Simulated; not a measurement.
# Na2O8K2N4, PBE: a self-consistent calculation at fixed positions

Program: an electronic-structure code (development build), plane waves with its own PAW datasets. The cell is a known structure type with other elements put in, at an estimated volume. It was generated, and needn't be a real material.

## Input

Lengths are in Å, energies in eV and positions fractional. Keys for the starting density, mixing and convergence are left out.

```yaml
crystal:
  lattice:
    - [-4.248356, 5.755924, 0.0]
    - [4.248356, 0.0, 5.828941]
    - [4.248356, 5.755924, 0.0]
  atoms:
    - { symbol: Na, position: [0.504, 0.0, 0.504] }
    - { symbol: Na, position: [0.754, 0.5, 0.754] }
    - { symbol: O, position: [0.3354, 0.18, 0.0734] }
    - { symbol: O, position: [0.4054, 0.32, 0.5034] }
    - { symbol: O, position: [0.5034, 0.68, 0.4054] }
    - { symbol: O, position: [0.0734, 0.82, 0.3354] }
    - { symbol: K, position: [0.0, 0.0, 0.0] }
    - { symbol: K, position: [0.25, 0.5, 0.25] }
    - { symbol: O, position: [0.7851, 0.1862, 0.6869] }
    - { symbol: O, position: [0.8489, 0.3138, 0.1231] }
    - { symbol: O, position: [0.1231, 0.6862, 0.8489] }
    - { symbol: O, position: [0.6869, 0.8138, 0.7851] }
    - { symbol: "N", position: [0.2701, 0.0, 0.2701] }
    - { symbol: "N", position: [0.5201, 0.5, 0.5201] }
    - { symbol: "N", position: [0.79, 0.0, 0.79] }
    - { symbol: "N", position: [0.04, 0.5, 0.04] }
kpoints:
  mp_grid: { grid: [3, 3, 3], shift: [0.5, 0.0, 0.5] }
magnetization:
  spin_polarized: false
scf:
  occupations: { method: fermi_dirac, width: 0.0264 }
  lower_state_search: "off"
hamiltonian:
  pseudopotentials: { kind: paw }
  xc: pbe
basis:
  ecutwfc: 420
```

## Result

- Free energy: -12116.7306 eV per cell, -757.2957 eV per atom (its zero depends on the PAW datasets)
- Energy extrapolated to zero smearing: -12116.7306 eV per cell
- Valence electrons: 104
- k-points at the start of the run: 8
- Spin: not polarised

Electrons near each atom are the smooth valence density's integral over a sphere (radii in Å: Na 1.40, O 0.95, K 1.40, N 1.02). The spheres may overlap, only waves up to 11 Å⁻¹ are summed, and the values aren't ionic charges.

| Atom | Electrons |
|---|---|
| Na 1 | 8.16 |
| Na 2 | 8.16 |
| O 3 | 5.78 |
| O 4 | 5.78 |
| O 5 | 5.78 |
| O 6 | 5.78 |
| K 7 | 7.90 |
| K 8 | 7.90 |
| O 9 | 5.82 |
| O 10 | 5.82 |
| O 11 | 5.82 |
| O 12 | 5.82 |
| N 13 | 5.43 |
| N 14 | 5.43 |
| N 15 | 5.68 |
| N 16 | 5.68 |

Long-wave Fourier components of the smooth valence density, as its integral over the cell times exp(-iG·r), in electrons:

| h k l | d, Å | Re | Im |
|---|---|---|---|
| 0 0 1 | 5.897 | -1.76 | 1.12 |
| 0 1 1 | 5.897 | -1.12 | -1.76 |
| 1 0 0 | 5.897 | -1.76 | 1.12 |
| 1 -1 0 | 5.897 | -1.12 | -1.76 |
| 1 1 1 | 4.096 | -1.51 | -1.00 |
| 1 -1 1 | 4.096 | -1.51 | -1.00 |
| 1 0 -1 | 3.433 | 52.6 | 0.00 |
| 1 -2 -1 | 3.433 | 52.6 | 0.00 |
| 0 1 2 | 3.418 | -17.1 | -7.15 |
| 2 -1 0 | 3.418 | -17.1 | -7.15 |
| 0 1 -1 | 3.378 | 3.34 | -4.30 |
| 0 2 1 | 3.378 | 4.30 | -3.34 |
| 1 1 0 | 3.378 | 3.34 | 4.30 |
| 1 -2 0 | 3.378 | 4.30 | -3.34 |

This state isn't known to be the ground state.
